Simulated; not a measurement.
# AuNaBa3BeO8, revPBE: a self-consistent calculation at fixed positions

Program: an electronic-structure code (development build), plane waves with its own PAW datasets. The cell is a crystal's, with a point defect. It was generated, and needn't be a real material.

## Input

Lengths are in Å, energies in eV and positions fractional. Keys for the starting density, mixing and convergence are left out.

```yaml
crystal:
  lattice:
    - [0.029454, 5.72538, 0.041281]
    - [5.619027, 0.029454, 0.002867]
    - [2.820525, 2.823924, -7.310745]
  atoms:
    - { symbol: Au, position: [0.998695, 0.996381, 0.997989] }
    - { symbol: Na, position: [0.500249, 0.498123, 0.992324] }
    - { symbol: Ba, position: [0.629826, 0.107353, 0.775862] }
    - { symbol: Ba, position: [0.118358, 0.613795, 0.755955] }
    - { symbol: Ba, position: [0.377438, 0.869424, 0.250545] }
    - { symbol: Be, position: [0.872052, 0.373219, 0.246899] }
    - { symbol: O, position: [0.337496, 0.34798, 0.30403] }
    - { symbol: O, position: [0.653466, 0.651717, 0.689992] }
    - { symbol: O, position: [0.26664, 0.257642, 0.487827] }
    - { symbol: O, position: [0.735102, 0.753654, 0.510452] }
    - { symbol: O, position: [0.235722, 0.217786, 0.001515] }
    - { symbol: O, position: [0.232492, 0.78271, 0.99303] }
    - { symbol: O, position: [0.756707, 0.764149, 0.006316] }
    - { symbol: O, position: [0.766491, 0.225048, 0.002729] }
kpoints:
  mp_grid: { grid: [4, 4, 3], shift: [0.0, 0.0, 0.0] }
magnetization:
  spin_polarized: false
scf:
  occupations: { method: tetrahedron }
  lower_state_search: "off"
hamiltonian:
  pseudopotentials: { kind: paw }
  xc: revpbe
total_charge: 2
basis:
  ecutwfc: 420
```

## Result

- Free energy: -37169.1766 eV per cell, -2654.9412 eV per atom (its zero depends on the PAW datasets)
- Valence electrons: 106
- k-points at the start of the run: 26
- Spin: not polarised

Electrons near each atom are the smooth valence density's integral over a sphere (radii in Å: Au 1.40, Na 1.40, Ba 1.40, Be 1.31, O 0.95). The spheres may overlap, only waves up to 11 Å⁻¹ are summed, and the values aren't ionic charges.

| Atom | Electrons |
|---|---|
| Au 1 | 19.22 |
| Na 2 | 8.77 |
| Ba 3 | 7.42 |
| Ba 4 | 7.35 |
| Ba 5 | 7.35 |
| Be 6 | 0.73 |
| O 7 | 5.68 |
| O 8 | 5.82 |
| O 9 | 5.67 |
| O 10 | 5.71 |
| O 11 | 5.71 |
| O 12 | 5.77 |
| O 13 | 5.70 |
| O 14 | 5.73 |

Long-wave Fourier components of the smooth valence density, as its integral over the cell times exp(-iG·r), in electrons:

| h k l | d, Å | Re | Im |
|---|---|---|---|
| 0 0 1 | 7.332 | 35.2 | 6.84 |
| 1 0 0 | 5.359 | -1.04 | -3.60 |
| 1 0 1 | 5.307 | -0.61 | 4.82 |
| 0 1 0 | 5.248 | 9.06 | 4.64 |
| 0 1 1 | 5.245 | 9.07 | -4.25 |
| 1 1 1 | 4.031 | 25.4 | 0.46 |
| 1 -1 0 | 3.989 | 25.6 | 0.83 |
| 1 0 -1 | 3.744 | 21.5 | -2.49 |
| 1 0 2 | 3.691 | 20.3 | 2.46 |
| 0 1 -1 | 3.690 | 17.1 | 2.61 |
| 0 1 2 | 3.686 | 17.5 | -2.20 |
| 0 0 2 | 3.666 | 28.4 | 2.52 |
| 1 1 0 | 3.549 | 6.60 | 3.75 |
| 1 -1 -1 | 3.518 | 6.92 | 2.72 |

This state isn't known to be the ground state.
